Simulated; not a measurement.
# EuGa2, a composed functional: a self-consistent calculation at fixed positions

Program: an electronic-structure code (development build), plane waves with its own PAW datasets. The system is an isolated atom, molecule or cluster in a periodic box.

## Input

Lengths are in Å, energies in eV and positions fractional. Keys for the starting density, mixing and convergence are left out.

```yaml
crystal:
  lattice:
    - [14.518651, 0.0, 0.0]
    - [0.0, 14.518651, 0.0]
    - [0.0, 0.0, 14.518651]
  atoms:
    - { symbol: Eu, position: [0.5, 0.5, 0.5], spin: 7 }
    - { symbol: Ga, position: [0.347118234, 0.411733635, 0.59327027] }
    - { symbol: Ga, position: [0.347087654, 0.411733635, 0.40672973] }
kpoints:
  mp_grid: { grid: [1, 1, 1], shift: [0.0, 0.0, 0.0] }
magnetization:
  spin_polarized: true
scf:
  occupations: { method: fermi_dirac }
hamiltonian:
  pseudopotentials: { kind: paw }
  xc: { exchange: r2scan, correlation: pbe }
basis:
  ecutwfc: 500
```

## Result

- Free energy: -16352.8423 eV per cell, -5450.9474 eV per atom (its zero depends on the PAW datasets)
- Energy extrapolated to zero smearing: -16352.8371 eV per cell
- Valence electrons: 43
- k-points at the start of the run: 1
- Spin: collinear
- Total spin moment of the cell: about 9.0 μB

Electrons near each atom are the smooth valence density's integral over a sphere (radii in Å: Eu 1.40, Ga 1.40). The spheres may overlap, only waves up to 11 Å⁻¹ are summed, and the values aren't ionic charges. The spin moments are the program's own, from other spheres that don't overlap.

| Atom | Electrons | Spin moment, μB |
|---|---|---|
| Eu 1 | 14.84 | 7.05 |
| Ga 2 | 11.69 | 0.20 |
| Ga 3 | 11.69 | 0.20 |

Long-wave Fourier components of the smooth valence density, as its integral over the cell times exp(-iG·r), in electrons:

| h k l | d, Å | Re | Im |
|---|---|---|---|
| 0 0 1 | 14.519 | -37.5 | 0.00 |
| 0 1 0 | 14.519 | -38.1 | -13.6 |
| 1 0 0 | 14.519 | -31.0 | -21.2 |
| 0 1 1 | 10.266 | 33.5 | 11.1 |
| 0 1 -1 | 10.266 | 33.5 | 11.1 |
| 1 0 1 | 10.266 | 27.7 | 17.3 |
| 1 0 -1 | 10.266 | 27.7 | 17.3 |
| 1 1 0 | 10.266 | 17.2 | 25.4 |
| 1 -1 0 | 10.266 | 38.9 | 9.99 |
| 1 1 1 | 8.382 | -16.4 | -20.7 |
| 1 1 -1 | 8.382 | -16.4 | -20.7 |
| 1 -1 1 | 8.382 | -34.2 | -8.16 |
| 1 -1 -1 | 8.382 | -34.2 | -8.16 |
| 0 0 2 | 7.259 | 24.1 | 0.00 |

This state isn't known to be the ground state.
